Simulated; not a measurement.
# Sn4Al4Sr6, a composed functional: a self-consistent calculation at fixed positions

Program: an electronic-structure code (development build), plane waves with its own PAW datasets. The cell is a slab in vacuum. It was generated, and needn't be a real material.

## Input

Lengths are in Å, energies in eV and positions fractional. Keys for the starting density, mixing and convergence are left out.

```yaml
crystal:
  lattice:
    - [4.582563, 0.0, 0.0]
    - [1.863131, 10.165296, 0.0]
    - [0.0, 0.0, 26.11187215]
  atoms:
    - { symbol: Sn, position: [0.654775, 0.70392, 0.32552243] }
    - { symbol: Sn, position: [0.741274, 0.591528, 0.51852736] }
    - { symbol: Sn, position: [0.398246, 0.236766, 0.38167199] }
    - { symbol: Sn, position: [0.479491, 0.124463, 0.57173358] }
    - { symbol: Al, position: [0.08283, 0.850575, 0.34130835] }
    - { symbol: Al, position: [0.162007, 0.732941, 0.53199175] }
    - { symbol: Al, position: [0.958385, 0.098232, 0.364568] }
    - { symbol: Al, position: [0.051978, 0.976599, 0.55806394] }
    - { symbol: Sr, position: [0.561121, 0.912986, 0.45006312] }
    - { symbol: Sr, position: [0.66004, 0.796061, 0.63794269] }
    - { symbol: Sr, position: [0.890968, 0.264365, 0.48399809] }
    - { symbol: Sr, position: [0.995022, 0.143144, 0.67447757] }
    - { symbol: Sr, position: [0.234236, 0.573167, 0.41352355] }
    - { symbol: Sr, position: [0.314836, 0.457713, 0.60697253] }
kpoints:
  mp_grid: { grid: [4, 2, 1], shift: [0.0, 0.5, 0.0] }
magnetization:
  spin_polarized: false
scf:
  occupations: { method: fermi_dirac, width: 0.1039 }
  lower_state_search: "off"
hamiltonian:
  pseudopotentials: { kind: paw }
  xc: { exchange: { slater: 0.5, rpbe: 0.5 }, correlation: pbe }
efield:
  axis: 3
  dipole_correction: true
basis:
  ecutwfc: 420
```

## Result

- Free energy: -46648.7040 eV per cell, -3332.0503 eV per atom (its zero depends on the PAW datasets)
- Energy extrapolated to zero smearing: -46648.5030 eV per cell
- Valence electrons: 128
- k-points at the start of the run: 4
- Spin: not polarised

Electrons near each atom are the smooth valence density's integral over a sphere (radii in Å: Sn 1.40, Al 1.40, Sr 1.40). The spheres may overlap, only waves up to 11 Å⁻¹ are summed, and the values aren't ionic charges.

| Atom | Electrons |
|---|---|
| Sn 1 | 12.20 |
| Sn 2 | 12.33 |
| Sn 3 | 12.26 |
| Sn 4 | 12.30 |
| Al 5 | 1.90 |
| Al 6 | 2.01 |
| Al 7 | 1.90 |
| Al 8 | 1.98 |
| Sr 9 | 7.96 |
| Sr 10 | 7.95 |
| Sr 11 | 7.99 |
| Sr 12 | 7.95 |
| Sr 13 | 7.99 |
| Sr 14 | 7.96 |

Long-wave Fourier components of the smooth valence density, as its integral over the cell times exp(-iG·r), in electrons:

| h k l | d, Å | Re | Im |
|---|---|---|---|
| 0 0 1 | 26.112 | -98.3 | -3.90 |
| 0 0 2 | 13.056 | 34.4 | 2.64 |
| 0 1 0 | 10.165 | -0.12 | -0.10 |
| 0 1 1 | 9.473 | 11.3 | 9.41 |
| 0 1 -1 | 9.473 | -7.13 | -4.10 |
| 0 0 3 | 8.704 | 13.9 | 3.49 |
| 0 1 2 | 8.021 | -11.4 | -12.3 |
| 0 1 -2 | 8.021 | 0.21 | 0.09 |
| 0 1 3 | 6.612 | 1.21 | 2.98 |
| 0 1 -3 | 6.612 | 12.2 | 3.72 |
| 0 0 4 | 6.528 | -21.9 | -8.86 |
| 0 1 4 | 5.493 | 4.01 | 11.5 |
| 0 1 -4 | 5.493 | -13.5 | 0.82 |
| 0 0 5 | 5.222 | 4.45 | 8.74 |

This state isn't known to be the ground state.
